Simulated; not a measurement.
# O4Ba2Pb, a composed functional: a self-consistent calculation at fixed positions

Program: an electronic-structure code (development build), plane waves with its own PAW datasets. The cell matches entry 1539930 of the Crystallography Open Database, at 1.015 times its volume per atom.

## Input

Lengths are in Å, energies in eV and positions fractional. Keys for the starting density, mixing and convergence are left out.

```yaml
crystal:
  lattice:
    - [-2.15868262, 2.15868262, 6.68307235]
    - [2.15868262, -2.15868262, 6.68307235]
    - [2.15868262, 2.15868262, -6.68307235]
  atoms:
    - { symbol: O, position: [0.0, 0.5, 0.5] }
    - { symbol: O, position: [0.5, 0.0, 0.5] }
    - { symbol: Ba, position: [0.355, 0.355, 0.0] }
    - { symbol: Ba, position: [0.645, 0.645, 0.0] }
    - { symbol: Pb, position: [0.0, 0.0, 0.0] }
    - { symbol: O, position: [0.155, 0.155, 0.0] }
    - { symbol: O, position: [0.845, 0.845, 0.0] }
kpoints:
  mp_grid: { grid: [5, 5, 6], shift: [0.5, 0.5, 0.5] }
magnetization:
  spin_polarized: false
scf:
  occupations: { method: fermi_dirac }
  lower_state_search: "off"
hamiltonian:
  pseudopotentials: { kind: paw }
  xc: { exchange: r2scan, correlation: pbe }
basis:
  ecutwfc: 500
```

## Result

- Free energy: -26126.6680 eV per cell, -3732.3811 eV per atom (its zero depends on the PAW datasets)
- Energy extrapolated to zero smearing: -26126.6680 eV per cell
- Valence electrons: 58
- k-points at the start of the run: 45
- Spin: not polarised

Electrons near each atom are the smooth valence density's integral over a sphere (radii in Å: O 0.95, Ba 1.40, Pb 1.40). The spheres may overlap, only waves up to 11 Å⁻¹ are summed, and the values aren't ionic charges.

| Atom | Electrons |
|---|---|
| O 1 | 5.73 |
| O 2 | 5.73 |
| Ba 3 | 7.35 |
| Ba 4 | 7.35 |
| Pb 5 | 12.34 |
| O 6 | 5.66 |
| O 7 | 5.66 |

Long-wave Fourier components of the smooth valence density, as its integral over the cell times exp(-iG·r), in electrons:

| h k l | d, Å | Re | Im |
|---|---|---|---|
| 1 1 -1 | 6.683 | 15.5 | 0.00 |
| 0 1 0 | 4.108 | 8.97 | 0.00 |
| 0 1 -1 | 4.108 | 8.97 | 0.00 |
| 1 0 0 | 4.108 | 8.97 | 0.00 |
| 1 0 -1 | 4.108 | 8.97 | 0.00 |
| 2 2 -2 | 3.341 | 3.49 | 0.00 |
| 1 2 -1 | 3.100 | 5.12 | 0.00 |
| 1 2 -2 | 3.100 | 5.12 | 0.00 |
| 2 1 -2 | 3.100 | 5.12 | 0.00 |
| 2 1 -1 | 3.100 | 5.12 | 0.00 |
| 1 -1 0 | 3.053 | 14.7 | 0.00 |
| 0 0 1 | 3.053 | 14.7 | 0.00 |
| 0 2 -1 | 2.777 | -6.57 | 0.00 |
| 1 1 0 | 2.777 | -6.57 | 0.00 |

This state isn't known to be the ground state.
